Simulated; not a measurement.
# Sc2Cu3Ga2, a composed functional: a self-consistent calculation at fixed positions

Program: an electronic-structure code (development build), plane waves with its own PAW datasets. The cell is a crystal's, with a point defect. It was generated, and needn't be a real material.

## Input

Lengths are in Å, energies in eV and positions fractional. Keys for the starting density, mixing and convergence are left out.

```yaml
crystal:
  lattice:
    - [-2.916554, 6.277935, 3.153812]
    - [2.925893, 0.02485, 3.11345]
    - [3.008813, 3.214132, -0.05807]
  atoms:
    - { symbol: Sc, position: [0.255176, 0.778119, 0.477204] }
    - { symbol: Sc, position: [0.756883, 0.249637, 0.488942] }
    - { symbol: Cu, position: [0.128308, 0.371269, 0.236133] }
    - { symbol: Cu, position: [0.623772, 0.889255, 0.241612] }
    - { symbol: Cu, position: [0.36006, 0.143632, 0.751653] }
    - { symbol: Ga, position: [0.015465, 0.994999, 0.975788] }
    - { symbol: Ga, position: [0.486851, 0.496426, 0.00889] }
kpoints:
  mp_grid: { grid: [3, 5, 5], shift: [0.5, 0.5, 0.0] }
magnetization:
  spin_polarized: false
scf:
  occupations: { method: fermi_dirac }
  lower_state_search: "off"
hamiltonian:
  pseudopotentials: { kind: paw }
  xc:
    exchange: { pbe: { weight: 1.0, kappa: 1.23, mu: 0.2042 } }
    correlation: { pbe: { weight: 1.0, beta: 0.0552 } }
basis:
  ecutwfc: 420
```

## Result

- Free energy: -31713.2129 eV per cell, -4530.4590 eV per atom (its zero depends on the PAW datasets)
- Energy extrapolated to zero smearing: -31713.1533 eV per cell
- Valence electrons: 105
- k-points at the start of the run: 38
- Spin: not polarised

Electrons near each atom are the smooth valence density's integral over a sphere (radii in Å: Sc 1.40, Cu 1.40, Ga 1.40). The spheres may overlap, only waves up to 11 Å⁻¹ are summed, and the values aren't ionic charges.

| Atom | Electrons |
|---|---|
| Sc 1 | 9.75 |
| Sc 2 | 9.50 |
| Cu 3 | 18.77 |
| Cu 4 | 18.64 |
| Cu 5 | 18.73 |
| Ga 6 | 12.09 |
| Ga 7 | 12.14 |

Long-wave Fourier components of the smooth valence density, as its integral over the cell times exp(-iG·r), in electrons:

| h k l | d, Å | Re | Im |
|---|---|---|---|
| 1 0 0 | 7.104 | -11.7 | -16.4 |
| 1 0 1 | 3.849 | 11.6 | -10.1 |
| 0 1 0 | 3.755 | 12.4 | -13.8 |
| 0 0 1 | 3.649 | 7.76 | -16.3 |
| 0 1 1 | 3.613 | 9.89 | 9.99 |
| 1 1 1 | 3.559 | 3.96 | 17.2 |
| 2 0 0 | 3.552 | 1.86 | -15.0 |
| 1 -1 0 | 3.518 | 7.90 | 14.4 |
| 2 0 1 | 3.169 | -12.6 | -3.30 |
| 1 1 0 | 3.152 | -13.0 | 0.23 |
| 1 -1 -1 | 2.963 | -13.0 | -4.11 |
| 2 1 1 | 2.876 | -11.0 | 9.14 |
| 1 0 -1 | 2.860 | -10.3 | 4.87 |
| 2 -1 0 | 2.770 | -12.0 | 1.64 |

This state isn't known to be the ground state.
